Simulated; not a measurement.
# N4H8MnCl2, a composed functional: a self-consistent calculation at fixed positions

Program: an electronic-structure code (development build), plane waves with its own PAW datasets. The cell is strained, with displaced atoms. It was generated, and needn't be a real material.

## Input

Lengths are in Å, energies in eV and positions fractional. Keys for the starting density, mixing and convergence are left out.

```yaml
crystal:
  lattice:
    - [4.586212, 3.951558, -0.226483]
    - [4.779616, -4.170797, -0.065475]
    - [1.315462, 0.055416, -4.333985]
  atoms:
    - { symbol: "N", position: [0.252098, 0.863983, 0.601549] }
    - { symbol: "N", position: [0.142303, 0.777983, 0.387599] }
    - { symbol: "N", position: [0.746342, 0.161115, 0.374807] }
    - { symbol: "N", position: [0.854465, 0.261603, 0.612412] }
    - { symbol: H, position: [0.347951, 0.97679, 0.454053] }
    - { symbol: H, position: [0.008637, 0.648341, 0.500463] }
    - { symbol: H, position: [0.653246, 0.020903, 0.527168] }
    - { symbol: H, position: [0.95666, 0.325523, 0.534622] }
    - { symbol: Mn, position: [0.015988, 0.012291, 0.000177] }
    - { symbol: Cl, position: [0.297685, 0.284105, 0.006005] }
    - { symbol: Cl, position: [0.719974, 0.704304, 0.017348] }
    - { symbol: H, position: [0.387987, 0.748462, 0.696599] }
    - { symbol: H, position: [0.277546, 0.633912, 0.260687] }
    - { symbol: H, position: [0.641454, 0.241295, 0.28419] }
    - { symbol: H, position: [0.723096, 0.350087, 0.749437] }
kpoints:
  mp_grid: { grid: [3, 3, 4], shift: [0.5, 0.5, 0.5] }
magnetization:
  spin_polarized: false
scf:
  occupations: { method: fermi_dirac }
  lower_state_search: "off"
hamiltonian:
  pseudopotentials: { kind: paw }
  xc: { exchange: { b88: 0.12, slater: 0.88 }, correlation: lda }
basis:
  ecutwfc: 420
```

## Result

- Free energy: -7580.2306 eV per cell, -505.3487 eV per atom (its zero depends on the PAW datasets)
- Energy extrapolated to zero smearing: -7580.0942 eV per cell
- Valence electrons: 57
- k-points at the start of the run: 18
- Spin: not polarised

Electrons near each atom are the smooth valence density's integral over a sphere (radii in Å: N 1.02, H 0.66, Mn 1.40, Cl 1.28). The spheres may overlap, only waves up to 11 Å⁻¹ are summed, and the values aren't ionic charges.

| Atom | Electrons |
|---|---|
| N 1 | 5.23 |
| N 2 | 4.97 |
| N 3 | 5.21 |
| N 4 | 5.41 |
| H 5 | 0.99 |
| H 6 | 0.70 |
| H 7 | 0.78 |
| H 8 | 1.62 |
| Mn 9 | 14.04 |
| Cl 10 | 6.13 |
| Cl 11 | 6.11 |
| H 12 | 0.76 |
| H 13 | 0.61 |
| H 14 | 1.23 |
| H 15 | 0.88 |

Long-wave Fourier components of the smooth valence density, as its integral over the cell times exp(-iG·r), in electrons:

| h k l | d, Å | Re | Im |
|---|---|---|---|
| 0 1 0 | 6.163 | 16.1 | -1.78 |
| 1 0 0 | 5.821 | 15.1 | -0.78 |
| 1 1 0 | 4.433 | 17.4 | -3.43 |
| 0 0 1 | 4.288 | 6.85 | -1.15 |
| 1 -1 0 | 4.055 | 5.51 | -2.30 |
| 1 0 1 | 3.934 | 6.43 | -0.60 |
| 0 1 1 | 3.887 | 6.30 | -1.52 |
| 1 1 1 | 3.741 | 2.04 | -0.99 |
| 0 1 -1 | 3.240 | 3.86 | -0.35 |
| 1 0 -1 | 3.113 | 4.71 | -1.09 |
| 0 2 0 | 3.082 | -5.31 | -0.30 |
| 1 -1 1 | 3.009 | 26.2 | -0.38 |
| 2 0 0 | 2.910 | -4.38 | -1.11 |
| 1 -1 -1 | 2.887 | 26.2 | 0.41 |

This state isn't known to be the ground state.
